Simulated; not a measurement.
# Cl4Se4Nb2, r2SCAN with spin-orbit coupling: a self-consistent calculation at fixed positions

Program: an electronic-structure code (development build), plane waves with its own PAW datasets. The cell is strained, with displaced atoms. It was generated, and needn't be a real material.

## Input

Lengths are in Å, energies in eV and positions fractional. Keys for the starting density, mixing and convergence are left out.

```yaml
crystal:
  lattice:
    - [6.260325, 0.01172, -0.023854]
    - [-3.11535, 5.623655, 0.008246]
    - [-2.62734, 1.750916, 6.463567]
  atoms:
    - { symbol: Cl, position: [0.6206, 0.390678, 0.172146] }
    - { symbol: Cl, position: [0.466864, 0.641372, 0.842751] }
    - { symbol: Se, position: [0.948673, 0.133817, 0.637458] }
    - { symbol: Se, position: [0.139523, 0.92077, 0.338267] }
    - { symbol: Cl, position: [0.134989, 0.513395, 0.2242] }
    - { symbol: Cl, position: [0.820822, 0.509876, 0.760051] }
    - { symbol: Se, position: [0.247063, 0.064484, 0.865489] }
    - { symbol: Se, position: [0.743707, 0.971117, 0.148311] }
    - { symbol: Nb, position: [0.102678, 0.248442, 0.970284] }
    - { symbol: Nb, position: [0.87463, 0.706587, 0.010273] }
kpoints:
  mp_grid: { grid: [4, 4, 3], shift: [0.0, 0.0, 0.0] }
magnetization:
  noncollinear: true
  spin_orbit: true
scf:
  occupations: { method: fermi_dirac }
hamiltonian:
  pseudopotentials: { kind: paw_fr }
  xc: r2scan
basis:
  ecutwfc: 500
```

## Result

- Free energy: -35354.1478 eV per cell, -3535.4148 eV per atom (its zero depends on the PAW datasets)
- Energy extrapolated to zero smearing: -35354.1277 eV per cell
- Valence electrons: 118
- k-points at the start of the run: 26
- Spin: spinor wavefunctions, with every site's spin moment under 0.01 μB

Electrons near each atom are the smooth valence density's integral over a sphere (radii in Å: Cl 1.28, Se 1.40, Nb 1.40). The spheres may overlap, only waves up to 11 Å⁻¹ are summed, and the values aren't ionic charges.

| Atom | Electrons |
|---|---|
| Cl 1 | 6.58 |
| Cl 2 | 6.47 |
| Se 3 | 15.36 |
| Se 4 | 14.97 |
| Cl 5 | 6.37 |
| Cl 6 | 6.30 |
| Se 7 | 15.74 |
| Se 8 | 15.06 |
| Nb 9 | 11.58 |
| Nb 10 | 11.91 |

Long-wave Fourier components of the smooth valence density, as its integral over the cell times exp(-iG·r), in electrons:

| h k l | d, Å | Re | Im |
|---|---|---|---|
| 0 0 1 | 6.455 | 30.4 | -1.00 |
| 0 1 0 | 5.433 | 26.2 | -5.39 |
| 1 0 0 | 5.344 | 33.8 | -1.59 |
| 1 -1 -1 | 5.146 | 14.7 | -10.5 |
| 1 -1 0 | 4.903 | 23.7 | -2.41 |
| 0 1 1 | 4.826 | 11.8 | -1.97 |
| 1 0 -1 | 4.657 | -8.26 | 1.85 |
| 1 0 1 | 3.729 | 2.85 | 4.97 |
| 0 1 -1 | 3.706 | -16.4 | 4.71 |
| 1 -1 -2 | 3.494 | -25.6 | -1.71 |
| 1 -1 1 | 3.271 | 6.60 | 5.27 |
| 0 0 2 | 3.227 | -8.65 | 0.66 |
| 1 1 0 | 3.225 | 5.97 | -14.6 |
| 1 -2 -1 | 3.208 | 6.42 | 2.75 |

This state isn't known to be the ground state.
